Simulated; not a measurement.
# F8Be6Pr2, PBE: a self-consistent calculation at fixed positions

Program: an electronic-structure code (development build), plane waves with its own PAW datasets. The cell is a known structure type with other elements put in, then strained and with its atoms displaced. It was generated, and needn't be a real material.

## Input

Lengths are in Å, energies in eV and positions fractional. Keys for the starting density, mixing and convergence are left out.

```yaml
crystal:
  lattice:
    - [4.767666, -0.170671, 0.072193]
    - [-2.531638, 4.305345, 0.186625]
    - [0.140268, 0.499682, 9.110742]
  atoms:
    - { symbol: F, position: [0.665938, 0.324735, 0.249036] }
    - { symbol: F, position: [0.333202, 0.676029, 0.746657] }
    - { symbol: Be, position: [0.998915, 0.994023, 0.001813] }
    - { symbol: Be, position: [0.010258, 0.003602, 0.5013] }
    - { symbol: F, position: [0.668336, 0.998003, 0.988641] }
    - { symbol: F, position: [0.339368, 0.334463, 0.50203] }
    - { symbol: F, position: [0.004486, 0.656906, 0.999098] }
    - { symbol: F, position: [0.66587, 0.004384, 0.498325] }
    - { symbol: F, position: [0.34144, 0.333127, 0.994899] }
    - { symbol: F, position: [0.99964, 0.670735, 0.499353] }
    - { symbol: Pr, position: [0.332784, 0.665268, 0.250474] }
    - { symbol: Pr, position: [0.660072, 0.316212, 0.748586] }
    - { symbol: Be, position: [0.331595, 0.667738, 0.572384] }
    - { symbol: Be, position: [0.342316, 0.684303, 0.931354] }
    - { symbol: Be, position: [0.674452, 0.33583, 0.067719] }
    - { symbol: Be, position: [0.662818, 0.31582, 0.429586] }
kpoints:
  mp_grid: { grid: [5, 4, 2], shift: [0.0, 0.0, 0.0] }
magnetization:
  spin_polarized: false
scf:
  occupations: { method: fermi_dirac }
  lower_state_search: "off"
hamiltonian:
  pseudopotentials: { kind: paw }
  xc: pbe
total_charge: -2
basis:
  ecutwfc: 420
```

## Result

- Free energy: -20863.4577 eV per cell, -1303.9661 eV per atom (its zero depends on the PAW datasets)
- Energy extrapolated to zero smearing: -20862.9125 eV per cell
- Valence electrons: 96
- k-points at the start of the run: 22
- Spin: not polarised

Electrons near each atom are the smooth valence density's integral over a sphere (radii in Å: F 0.96, Be 1.31, Pr 1.40). The spheres may overlap, only waves up to 11 Å⁻¹ are summed, and the values aren't ionic charges.

| Atom | Electrons |
|---|---|
| F 1 | 6.80 |
| F 2 | 6.81 |
| Be 3 | 3.81 |
| Be 4 | 4.01 |
| F 5 | 6.85 |
| F 6 | 6.84 |
| F 7 | 6.86 |
| F 8 | 6.86 |
| F 9 | 6.83 |
| F 10 | 6.82 |
| Pr 11 | 10.77 |
| Pr 12 | 10.79 |
| Be 13 | 3.77 |
| Be 14 | 3.78 |
| Be 15 | 3.76 |
| Be 16 | 3.71 |

Long-wave Fourier components of the smooth valence density, as its integral over the cell times exp(-iG·r), in electrons:

| h k l | d, Å | Re | Im |
|---|---|---|---|
| 0 0 1 | 9.068 | -0.23 | 0.73 |
| 0 0 2 | 4.534 | 11.7 | 0.78 |
| 1 -1 0 | 4.274 | -15.6 | -0.11 |
| 0 1 0 | 4.193 | -12.5 | -0.60 |
| 1 0 0 | 4.013 | -14.1 | -0.12 |
| 0 1 1 | 3.974 | 1.97 | 1.05 |
| 1 -1 -1 | 3.901 | -1.93 | 0.65 |
| 1 -1 1 | 3.832 | 1.41 | -0.18 |
| 1 0 1 | 3.788 | -1.60 | -0.48 |
| 0 1 -1 | 3.657 | -1.85 | -0.98 |
| 1 0 -1 | 3.562 | 1.20 | 0.70 |
| 0 1 2 | 3.261 | 11.0 | 1.12 |
| 1 -1 -2 | 3.146 | 12.8 | -0.37 |
| 1 0 2 | 3.136 | 10.9 | -0.12 |

This state isn't known to be the ground state.
